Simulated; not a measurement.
# Co5Er, HSE06: a self-consistent calculation at fixed positions

Program: an electronic-structure code (development build), plane waves with its own PAW datasets. The cell is a known structure type with other elements put in, at an estimated volume. It was generated, and needn't be a real material.

## Input

Lengths are in Å, energies in eV and positions fractional. Keys for the starting density, mixing and convergence are left out.

```yaml
crystal:
  lattice:
    - [4.82445185, 0.0, 0.0]
    - [-2.41222642, 4.17810135, 0.0]
    - [0.0, 0.0, 3.94763691]
  atoms:
    - { symbol: Co, position: [0.5, 0.0, 0.5], spin: 3.0 }
    - { symbol: Co, position: [0.5, 0.5, 0.5], spin: -3.0 }
    - { symbol: Co, position: [0.0, 0.5, 0.5], spin: 3.0 }
    - { symbol: Co, position: [0.3333, 0.6667, 0.0], spin: -3.0 }
    - { symbol: Co, position: [0.6666, 0.3333, 0.0], spin: 3.0 }
    - { symbol: Er, position: [0.0, 0.0, 0.0], spin: -3.0 }
kpoints:
  mp_grid: { grid: [4, 4, 5], shift: [0, 0, 0] }
magnetization:
  spin_polarized: true
scf:
  occupations: { method: methfessel_paxton, width: 0.0689 }
hamiltonian:
  pseudopotentials: { kind: paw }
  xc: hse06
basis:
  ecutwfc: 420
```

## Result

- Free energy: -37708.6269 eV per cell, -6284.7711 eV per atom (its zero depends on the PAW datasets)
- Energy extrapolated to zero smearing: -37708.6271 eV per cell
- Valence electrons: 107
- k-points at the start of the run: 30
- Spin: collinear
- Total spin moment of the cell: about 5.0 μB

Electrons near each atom are the smooth valence density's integral over a sphere (radii in Å: Co 1.39, Er 1.40). The spheres may overlap, only waves up to 11 Å⁻¹ are summed, and the values aren't ionic charges. The spin moments are the program's own, from other spheres that don't overlap.

| Atom | Electrons | Spin moment, μB |
|---|---|---|
| Co 1 | 17.03 | 2.00 |
| Co 2 | 17.03 | 1.97 |
| Co 3 | 17.03 | 1.93 |
| Co 4 | 17.02 | 1.93 |
| Co 5 | 17.02 | 1.93 |
| Er 6 | 19.91 | -3.32 |

Long-wave Fourier components of the smooth valence density, as its integral over the cell times exp(-iG·r), in electrons:

| h k l | d, Å | Re | Im |
|---|---|---|---|
| 0 1 0 | 4.178 | -11.7 | 0.00 |
| 1 -1 0 | 4.178 | -11.6 | 0.00 |
| 1 0 0 | 4.178 | -11.7 | 0.00 |
| 0 0 1 | 3.948 | 2.70 | 0.00 |
| 0 1 1 | 2.869 | 14.0 | 0.00 |
| 0 1 -1 | 2.869 | 14.0 | 0.00 |
| 1 -1 1 | 2.869 | 13.9 | 0.00 |
| 1 -1 -1 | 2.869 | 13.9 | 0.00 |
| 1 0 1 | 2.869 | 13.9 | 0.00 |
| 1 0 -1 | 2.869 | 13.9 | 0.00 |
| 1 -2 0 | 2.412 | 23.3 | 0.01 |
| 1 1 0 | 2.412 | 23.0 | 0.01 |
| 2 -1 0 | 2.412 | 23.2 | 0.01 |
| 0 2 0 | 2.089 | 30.4 | 0.00 |

This state isn't known to be the ground state. A hybrid can settle in a wrong state on a partly filled d or f shell, so these values are doubtful.
